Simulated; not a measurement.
# La2Be2Sn2, r2SCAN0: a self-consistent calculation at fixed positions

Program: an electronic-structure code (development build), plane waves with its own PAW datasets. The cell is a known structure type with other elements put in, at an estimated volume. It was generated, and needn't be a real material.

## Input

Lengths are in Å, energies in eV and positions fractional. Keys for the starting density, mixing and convergence are left out.

```yaml
crystal:
  lattice:
    - [2.382689, 4.126936, 0.0]
    - [-2.382689, 4.126936, 0.0]
    - [0.0, 0.0, 7.663145]
  atoms:
    - { symbol: La, position: [0.0, 0.0, 0.25] }
    - { symbol: La, position: [0.0, 0.0, 0.75] }
    - { symbol: Be, position: [0.3333, 0.3334, 0.0619] }
    - { symbol: Be, position: [0.6666, 0.6667, 0.5619] }
    - { symbol: Sn, position: [0.3333, 0.3334, 0.4778] }
    - { symbol: Sn, position: [0.6666, 0.6667, 0.9778] }
kpoints:
  mp_grid: { grid: [3, 3, 1], shift: [0, 0, 0] }
magnetization:
  spin_polarized: false
scf:
  occupations: { method: fermi_dirac }
hamiltonian:
  pseudopotentials: { kind: paw }
  xc: r2scan0
basis:
  ecutwfc: 500
```

## Result

The hybrid ran on the mesh above. Its free energy and density were then corrected to a 4×4×3 mesh, by adding the change that an r2SCAN run showed between the two meshes.

- Free energy: -24795.3298 eV per cell, -4132.5550 eV per atom (its zero depends on the PAW datasets)
- Valence electrons: 54
- k-points at the start of the run: 4
- Spin: not polarised

Electrons near each atom are the smooth valence density's integral over a sphere (radii in Å: La 1.40, Be 1.31, Sn 1.40). The spheres may overlap, only waves up to 11 Å⁻¹ are summed, and the values aren't ionic charges.

| Atom | Electrons |
|---|---|
| La 1 | 8.16 |
| La 2 | 8.16 |
| Be 3 | 1.44 |
| Be 4 | 1.44 |
| Sn 5 | 12.32 |
| Sn 6 | 12.32 |

Long-wave Fourier components of the smooth valence density, as its integral over the cell times exp(-iG·r), in electrons:

| h k l | d, Å | Re | Im |
|---|---|---|---|
| 0 1 0 | 4.127 | 0.90 | 0.00 |
| 1 0 0 | 4.127 | 0.90 | 0.00 |
| 1 1 0 | 4.127 | 0.90 | 0.00 |
| 0 0 2 | 3.832 | 9.00 | 4.11 |
| 0 1 1 | 3.634 | -2.81 | 15.0 |
| 0 1 -1 | 3.634 | 2.82 | 15.0 |
| 1 0 1 | 3.634 | -2.82 | 15.0 |
| 1 0 -1 | 3.634 | 2.81 | 15.0 |
| 1 1 1 | 3.634 | 2.82 | -15.0 |
| 1 1 -1 | 3.634 | -2.82 | -15.0 |
| 0 1 2 | 2.808 | -14.5 | -1.84 |
| 0 1 -2 | 2.808 | -14.5 | 1.85 |
| 1 0 2 | 2.808 | -14.5 | -1.85 |
| 1 0 -2 | 2.808 | -14.5 | 1.84 |

This state isn't known to be the ground state.
